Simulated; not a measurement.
# Se8La6, PBE: a self-consistent calculation at fixed positions

Program: an electronic-structure code (development build), plane waves with its own PAW datasets. The cell is a slab in vacuum. It was generated, and needn't be a real material.

## Input

Lengths are in Å, energies in eV and positions fractional. Keys for the starting density, mixing and convergence are left out.

```yaml
crystal:
  lattice:
    - [7.627793, 0.0, 0.0]
    - [-2.010309, 7.053008, 0.0]
    - [0.0, 0.0, 22.8715085]
  atoms:
    - { symbol: Se, position: [0.763902, 0.766274, 0.55581728] }
    - { symbol: Se, position: [0.277295, 0.805417, 0.47407183] }
    - { symbol: Se, position: [0.964458, 0.348353, 0.37164143] }
    - { symbol: Se, position: [0.596582, 0.239653, 0.51826498] }
    - { symbol: Se, position: [0.016611, 0.476329, 0.60498097] }
    - { symbol: Se, position: [0.536714, 0.489056, 0.42325711] }
    - { symbol: Se, position: [0.010833, 0.207936, 0.50951167] }
    - { symbol: Se, position: [0.932077, 0.83897, 0.37815168] }
    - { symbol: La, position: [0.232004, 0.932031, 0.58650735] }
    - { symbol: La, position: [0.76085, 0.142546, 0.62835858] }
    - { symbol: La, position: [0.685822, 0.951825, 0.44860042] }
    - { symbol: La, position: [0.396339, 0.509785, 0.55169186] }
    - { symbol: La, position: [0.307758, 0.143483, 0.41754905] }
    - { symbol: La, position: [0.903267, 0.502519, 0.49040003] }
kpoints:
  mp_grid: { grid: [3, 3, 1], shift: [0.5, 0.5, 0.0] }
magnetization:
  spin_polarized: false
scf:
  occupations: { method: fermi_dirac }
  lower_state_search: "off"
hamiltonian:
  pseudopotentials: { kind: paw }
  xc: pbe
efield:
  axis: 3
  dipole_correction: true
  amplitude: -0.202
basis:
  ecutwfc: 420
```

## Result

- Free energy: -81268.6597 eV per cell, -5804.9043 eV per atom (its zero depends on the PAW datasets)
- Energy extrapolated to zero smearing: -81268.4934 eV per cell
- Valence electrons: 194
- k-points at the start of the run: 5
- Spin: not polarised

Electrons near each atom are the smooth valence density's integral over a sphere (radii in Å: Se 1.40, La 1.40). The spheres may overlap, only waves up to 11 Å⁻¹ are summed, and the values aren't ionic charges.

| Atom | Electrons |
|---|---|
| Se 1 | 15.11 |
| Se 2 | 15.20 |
| Se 3 | 14.78 |
| Se 4 | 15.30 |
| Se 5 | 15.17 |
| Se 6 | 15.09 |
| Se 7 | 15.20 |
| Se 8 | 14.90 |
| La 9 | 8.15 |
| La 10 | 8.22 |
| La 11 | 8.27 |
| La 12 | 8.22 |
| La 13 | 8.28 |
| La 14 | 8.49 |

Long-wave Fourier components of the smooth valence density, as its integral over the cell times exp(-iG·r), in electrons:

| h k l | d, Å | Re | Im |
|---|---|---|---|
| 0 0 1 | 22.872 | -168 | -7.11 |
| 0 0 2 | 11.436 | 105 | 9.14 |
| 0 0 3 | 7.624 | -36.4 | -3.99 |
| 1 0 0 | 7.336 | 25.3 | 18.7 |
| 0 1 0 | 7.053 | -9.46 | -9.84 |
| 1 0 1 | 6.985 | -16.3 | -17.7 |
| 1 0 -1 | 6.985 | -15.8 | -11.4 |
| 0 1 1 | 6.740 | 8.71 | 6.84 |
| 0 1 -1 | 6.740 | 6.79 | 8.48 |
| 1 0 2 | 6.175 | -3.71 | 5.38 |
| 1 0 -2 | 6.175 | -6.92 | 4.69 |
| 0 1 2 | 6.003 | -3.90 | -0.75 |
| 0 1 -2 | 6.003 | -2.15 | -5.61 |
| 1 -1 0 | 5.967 | -8.44 | 0.56 |

This state isn't known to be the ground state.
